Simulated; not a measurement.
# Cu2HfOs, a composed functional: a self-consistent calculation at fixed positions

Program: an electronic-structure code (development build), plane waves with its own PAW datasets. The cell is a known structure type with other elements put in, then strained and with its atoms displaced. It was generated, and needn't be a real material.

## Input

Lengths are in Å, energies in eV and positions fractional. Keys for the starting density, mixing and convergence are left out.

```yaml
crystal:
  lattice:
    - [-0.065876, 2.982474, 3.052274]
    - [3.06264, -0.026997, 3.013395]
    - [3.053876, 2.934831, -0.018233]
  atoms:
    - { symbol: Cu, position: [0.292394, 0.235572, 0.19037], spin: 1.0 }
    - { symbol: Cu, position: [0.756252, 0.688654, 0.792025], spin: 1.0 }
    - { symbol: Hf, position: [0.957155, 0.033156, 0.971602] }
    - { symbol: Os, position: [0.538644, 0.462722, 0.539413], spin: 2.0 }
kpoints:
  mp_grid: { grid: [3, 3, 3], shift: [0, 0, 0] }
magnetization:
  spin_polarized: true
scf:
  occupations: { method: fermi_dirac }
hamiltonian:
  pseudopotentials: { kind: paw }
  xc: { preset: r2scan0, exx: 0.069 }
basis:
  ecutwfc: 500
```

## Result

The hybrid ran on the mesh above. Its free energy and density were then corrected to a 5×5×5 mesh, by adding the change that an r2SCAN run showed between the two meshes.

- Free energy: -40388.0543 eV per cell, -10097.0136 eV per atom (its zero depends on the PAW datasets)
- Valence electrons: 80
- k-points at the start of the run: 14
- Spin: collinear
- Total spin moment of the cell: about 0.7 μB

Electrons near each atom are the smooth valence density's integral over a sphere (radii in Å: Cu 1.40, Hf 1.40, Os 1.40). The spheres may overlap, only waves up to 11 Å⁻¹ are summed, and the values aren't ionic charges. The spin moments are the program's own, from other spheres that don't overlap.

| Atom | Electrons | Spin moment, μB |
|---|---|---|
| Cu 1 | 19.27 | 0.06 |
| Cu 2 | 19.25 | 0.05 |
| Hf 3 | 24.34 | 0.00 |
| Os 4 | 15.10 | 0.38 |

Long-wave Fourier components of the smooth valence density, as its integral over the cell times exp(-iG·r), in electrons:

| h k l | d, Å | Re | Im |
|---|---|---|---|
| 1 0 0 | 3.561 | 4.68 | 8.33 |
| 0 1 0 | 3.502 | 3.98 | -7.55 |
| 0 0 1 | 3.487 | 18.3 | 6.57 |
| 1 1 1 | 3.461 | 6.53 | 6.97 |
| 0 1 1 | 3.090 | -0.77 | -9.13 |
| 1 1 0 | 3.042 | -1.51 | -1.44 |
| 1 0 1 | 2.971 | -4.81 | 5.97 |
| 1 0 -1 | 2.188 | 40.9 | -3.33 |
| 1 -1 0 | 2.169 | 39.2 | -5.84 |
| 1 2 1 | 2.148 | 41.1 | 9.13 |
| 2 1 1 | 2.132 | 40.1 | 3.30 |
| 0 1 -1 | 2.119 | 37.8 | 1.61 |
| 1 1 2 | 2.116 | 38.3 | 6.81 |
| 1 -1 -1 | 1.878 | 11.9 | 1.70 |

This state isn't known to be the ground state.
